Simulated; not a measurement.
# ZnO4C4H4, a composed functional: a self-consistent calculation at fixed positions

Program: an electronic-structure code (development build), plane waves with its own PAW datasets. The cell is strained, with displaced atoms. It was generated, and needn't be a real material.

## Input

Lengths are in Å, energies in eV and positions fractional. Keys for the starting density, mixing and convergence are left out.

```yaml
crystal:
  lattice:
    - [3.765476, 3.028657, -0.045663]
    - [3.733859, -2.988583, 0.128347]
    - [1.898083, 0.182905, -5.821948]
  atoms:
    - { symbol: Zn, position: [0.00694, 0.002644, 0.999222] }
    - { symbol: O, position: [0.800328, 0.189636, 0.748881] }
    - { symbol: O, position: [0.809083, 0.188483, 0.250624] }
    - { symbol: C, position: [0.376374, 0.415582, 0.587001] }
    - { symbol: C, position: [0.604449, 0.606879, 0.412492] }
    - { symbol: H, position: [0.232161, 0.538988, 0.674851] }
    - { symbol: H, position: [0.477608, 0.763067, 0.328494] }
    - { symbol: H, position: [0.293548, 0.301286, 0.505888] }
    - { symbol: H, position: [0.682859, 0.696665, 0.50166] }
    - { symbol: C, position: [0.550761, 0.19728, 0.758035] }
    - { symbol: C, position: [0.807219, 0.448822, 0.241944] }
    - { symbol: O, position: [0.41265, 0.009795, 0.90245] }
    - { symbol: O, position: [0.984597, 0.592585, 0.096385] }
kpoints:
  mp_grid: { grid: [4, 4, 3], shift: [0.0, 0.5, 0.5] }
magnetization:
  spin_polarized: false
scf:
  occupations: { method: methfessel_paxton, width: 0.0503 }
  lower_state_search: "off"
hamiltonian:
  pseudopotentials: { kind: paw }
  xc: { exchange: r2scan, correlation: pbesol }
basis:
  ecutwfc: 500
```

## Result

- Free energy: -6683.3340 eV per cell, -514.1026 eV per atom (its zero depends on the PAW datasets)
- Energy extrapolated to zero smearing: -6683.3340 eV per cell
- Valence electrons: 56
- k-points at the start of the run: 24
- Spin: not polarised

Electrons near each atom are the smooth valence density's integral over a sphere (radii in Å: Zn 1.40, O 0.95, C 1.06, H 0.66). The spheres may overlap, only waves up to 11 Å⁻¹ are summed, and the values aren't ionic charges.

| Atom | Electrons |
|---|---|
| Zn 1 | 11.97 |
| O 2 | 6.14 |
| O 3 | 6.10 |
| C 4 | 4.78 |
| C 5 | 4.99 |
| H 6 | 1.12 |
| H 7 | 0.99 |
| H 8 | 0.99 |
| H 9 | 1.08 |
| C 10 | 5.74 |
| C 11 | 5.80 |
| O 12 | 6.01 |
| O 13 | 6.03 |

Long-wave Fourier components of the smooth valence density, as its integral over the cell times exp(-iG·r), in electrons:

| h k l | d, Å | Re | Im |
|---|---|---|---|
| 0 0 1 | 5.835 | 11.6 | 0.13 |
| 0 1 0 | 4.619 | 6.46 | -9.80 |
| 1 0 0 | 4.584 | 6.44 | 9.74 |
| 1 0 1 | 4.107 | 21.1 | -9.82 |
| 0 1 1 | 3.915 | 20.7 | 8.91 |
| 1 1 0 | 3.578 | 10.4 | -0.29 |
| 1 1 1 | 3.562 | -4.81 | -0.33 |
| 0 1 -1 | 3.386 | 8.71 | -6.08 |
| 1 0 -1 | 3.251 | 7.95 | 5.83 |
| 1 -1 0 | 3.005 | -2.27 | -0.83 |
| 0 0 2 | 2.917 | 1.31 | 0.05 |
| 1 0 2 | 2.777 | 4.38 | -19.4 |
| 1 -1 1 | 2.737 | -2.48 | -5.91 |
| 1 1 -1 | 2.710 | 6.49 | -0.47 |

This state isn't known to be the ground state.
